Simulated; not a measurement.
# Ba4Bi2Dy2O11, a composed functional +U: a self-consistent calculation at fixed positions

Program: an electronic-structure code (development build), plane waves with its own PAW datasets. The cell is a crystal's, with a point defect. It was generated, and needn't be a real material.

## Input

Lengths are in Å, energies in eV and positions fractional. Keys for the starting density, mixing and convergence are left out.

```yaml
crystal:
  lattice:
    - [-4.344833, 0.056402, 4.326558]
    - [4.408764, -0.050169, 4.390489]
    - [-0.106571, 8.810331, 0.006232]
  atoms:
    - { symbol: Ba, position: [0.996236, 0.493367, 0.249144] }
    - { symbol: Ba, position: [0.498984, 0.98755, 0.7543] }
    - { symbol: Ba, position: [0.027203, 0.511813, 0.743351] }
    - { symbol: Ba, position: [0.508416, 0.988336, 0.234023] }
    - { symbol: Bi, position: [0.982035, 0.985629, 0.999138] }
    - { symbol: Bi, position: [0.501952, 0.497731, 0.517362] }
    - { symbol: Dy, position: [0.995128, 0.999298, 0.495702], spin: 5.0 }
    - { symbol: Dy, position: [0.50865, 0.474335, 0.012828], spin: -5.0 }
    - { symbol: O, position: [0.23591, 0.741259, 0.502403] }
    - { symbol: O, position: [0.745899, 0.252023, 0.01083] }
    - { symbol: O, position: [0.495666, 0.476686, 0.735651] }
    - { symbol: O, position: [0.241277, 0.745837, 0.003326] }
    - { symbol: O, position: [0.745875, 0.267116, 0.50132] }
    - { symbol: O, position: [2.9e-05, 0.005907, 0.742851] }
    - { symbol: O, position: [0.506969, 0.516389, 0.260423] }
    - { symbol: O, position: [0.234796, 0.228849, 0.990748] }
    - { symbol: O, position: [0.748524, 0.743853, 0.497443] }
    - { symbol: O, position: [0.262886, 0.259606, 0.507882] }
    - { symbol: O, position: [0.742739, 0.767391, 0.006421] }
kpoints:
  mp_grid: { grid: [3, 3, 2], shift: [0.5, 0.0, 0.5] }
magnetization:
  spin_polarized: true
scf:
  occupations: { method: fermi_dirac, width: 0.1393 }
hamiltonian:
  pseudopotentials: { kind: paw }
  xc: { exchange: { rpw86: 0.24, b88: 0.76 }, correlation: lyp }
  hubbard:
    projectors: all-electron-ortho-atomic
    sites: [{ species: Dy, l: f, u_eff: 5.31 }]
basis:
  ecutwfc: 420
```

## Result

- Free energy: -76336.3465 eV per cell, -4017.7024 eV per atom (its zero depends on the PAW datasets)
- Energy extrapolated to zero smearing: -76336.2932 eV per cell
- Valence electrons: 176
- k-points at the start of the run: 9
- Spin: collinear
- Total spin moment of the cell: about 0.0 μB

Electrons near each atom are the smooth valence density's integral over a sphere (radii in Å: Ba 1.40, Bi 1.40, Dy 1.40, O 0.95). The spheres may overlap, only waves up to 11 Å⁻¹ are summed, and the values aren't ionic charges. The spin moments are the program's own, from other spheres that don't overlap.

| Atom | Electrons | Spin moment, μB |
|---|---|---|
| Ba 1 | 7.32 | 0.00 |
| Ba 2 | 7.31 | 0.00 |
| Ba 3 | 7.32 | 0.00 |
| Ba 4 | 7.33 | 0.00 |
| Bi 5 | 13.05 | 0.00 |
| Bi 6 | 13.21 | 0.00 |
| Dy 7 | 17.96 | 4.88 |
| Dy 8 | 18.07 | -4.81 |
| O 9 | 5.65 | 0.00 |
| O 10 | 5.74 | 0.00 |
| O 11 | 5.73 | 0.00 |
| O 12 | 5.64 | 0.00 |
| O 13 | 5.68 | 0.00 |
| O 14 | 5.64 | -0.01 |
| O 15 | 5.64 | 0.01 |
| O 16 | 5.66 | 0.00 |
| O 17 | 5.67 | 0.00 |
| O 18 | 5.67 | 0.00 |
| O 19 | 5.73 | 0.00 |

Long-wave Fourier components of the smooth valence density, as its integral over the cell times exp(-iG·r), in electrons:

| h k l | d, Å | Re | Im |
|---|---|---|---|
| 0 0 1 | 8.808 | -0.26 | 5.41 |
| 0 1 0 | 6.221 | -5.84 | -0.84 |
| 1 0 0 | 6.131 | -5.57 | 2.36 |
| 0 1 -1 | 5.120 | -6.69 | -6.84 |
| 1 0 1 | 5.075 | -6.43 | 6.78 |
| 0 1 1 | 5.044 | -4.22 | 3.98 |
| 1 0 -1 | 4.989 | -13.1 | -3.74 |
| 0 0 2 | 4.404 | 56.1 | -7.48 |
| 1 -1 0 | 4.375 | 45.0 | -2.15 |
| 1 1 0 | 4.358 | 45.2 | 5.14 |
| 1 -1 1 | 3.957 | -1.34 | 3.71 |
| 1 1 1 | 3.909 | -3.97 | 5.87 |
| 1 1 -1 | 3.904 | 1.05 | -2.42 |
| 1 -1 -1 | 3.881 | -2.19 | -6.79 |

This state isn't known to be the ground state. An open f shell has many self-consistent states, and a run often ends in a higher one.
